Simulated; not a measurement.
# MgCNi3Ca2F4, r2SCAN +U: a self-consistent calculation at fixed positions

Program: an electronic-structure code (development build), plane waves with its own PAW datasets. The cell is a stack of two films. It was generated, and needn't be a real material.

## Input

Lengths are in Å, energies in eV and positions fractional. Keys for the starting density, mixing and convergence are left out.

```yaml
crystal:
  lattice:
    - [3.840844, 0.02726, 0.083922]
    - [0.02726, 3.706284, -0.049335]
    - [0.222251, -0.130654, 10.21434]
  atoms:
    - { symbol: Mg, position: [0.655461, 0.367263, 0.282301] }
    - { symbol: C, position: [0.186346, 0.888521, 0.094017] }
    - { symbol: Ni, position: [0.69396, 0.867018, 0.087904], spin: 2.0 }
    - { symbol: Ni, position: [0.192887, 0.402633, 0.096057], spin: -2.0 }
    - { symbol: Ni, position: [0.172275, 0.888652, 0.26478], spin: 2.0 }
    - { symbol: Ca, position: [0.308296, 0.064367, 0.604972] }
    - { symbol: Ca, position: [0.790279, 0.567714, 0.871484] }
    - { symbol: F, position: [0.799365, 0.069181, 0.472748] }
    - { symbol: F, position: [0.279578, 0.571832, 0.74389] }
    - { symbol: F, position: [0.302802, 0.56846, 0.470091] }
    - { symbol: F, position: [0.814299, 0.080707, 0.737252] }
kpoints:
  mp_grid: { grid: [5, 5, 2], shift: [0.5, 0.0, 0.5] }
magnetization:
  spin_polarized: true
scf:
  occupations: { method: cold, width: 0.0929 }
hamiltonian:
  pseudopotentials: { kind: paw }
  xc: r2scan
  hubbard:
    projectors: all-electron-ortho-atomic
    sites: [{ species: Ni, l: d, u_eff: 2.99 }]
basis:
  ecutwfc: 500
```

## Result

- Free energy: -26602.6193 eV per cell, -2418.4199 eV per atom (its zero depends on the PAW datasets)
- Energy extrapolated to zero smearing: -26602.6196 eV per cell
- Valence electrons: 116
- k-points at the start of the run: 25
- Spin: collinear
- Total spin moment of the cell: about 0.0 μB

Electrons near each atom are the smooth valence density's integral over a sphere (radii in Å: Mg 1.40, C 1.06, Ni 1.38, Ca 1.40, F 0.96). The spheres may overlap, only waves up to 11 Å⁻¹ are summed, and the values aren't ionic charges. The spin moments are the program's own, from other spheres that don't overlap.

| Atom | Electrons | Spin moment, μB |
|---|---|---|
| Mg 1 | 8.99 | 0.00 |
| C 2 | 4.22 | -0.05 |
| Ni 3 | 18.23 | -0.45 |
| Ni 4 | 18.41 | -0.43 |
| Ni 5 | 17.96 | 0.75 |
| Ca 6 | 8.55 | 0.00 |
| Ca 7 | 8.58 | 0.01 |
| F 8 | 6.72 | 0.01 |
| F 9 | 6.78 | 0.00 |
| F 10 | 6.73 | 0.01 |
| F 11 | 6.78 | 0.00 |

Long-wave Fourier components of the smooth valence density, as its integral over the cell times exp(-iG·r), in electrons:

| h k l | d, Å | Re | Im |
|---|---|---|---|
| 0 0 1 | 10.204 | 13.7 | -24.3 |
| 0 0 2 | 5.102 | -8.39 | -23.3 |
| 1 0 0 | 3.838 | 4.30 | -9.48 |
| 0 1 0 | 3.705 | 5.96 | 7.91 |
| 1 0 1 | 3.645 | -5.24 | 4.60 |
| 1 0 -1 | 3.541 | 13.0 | 9.40 |
| 0 1 -1 | 3.513 | -14.3 | 14.2 |
| 0 1 1 | 3.453 | -2.90 | 1.72 |
| 0 0 3 | 3.401 | -7.38 | -18.7 |
| 1 0 2 | 3.134 | -17.6 | 7.46 |
| 0 1 -2 | 3.037 | -2.10 | 8.26 |
| 1 0 -2 | 3.004 | 8.11 | 4.36 |
| 0 1 2 | 2.961 | -4.50 | -11.8 |
| 1 1 0 | 2.686 | 5.16 | 12.8 |

This state isn't known to be the ground state.
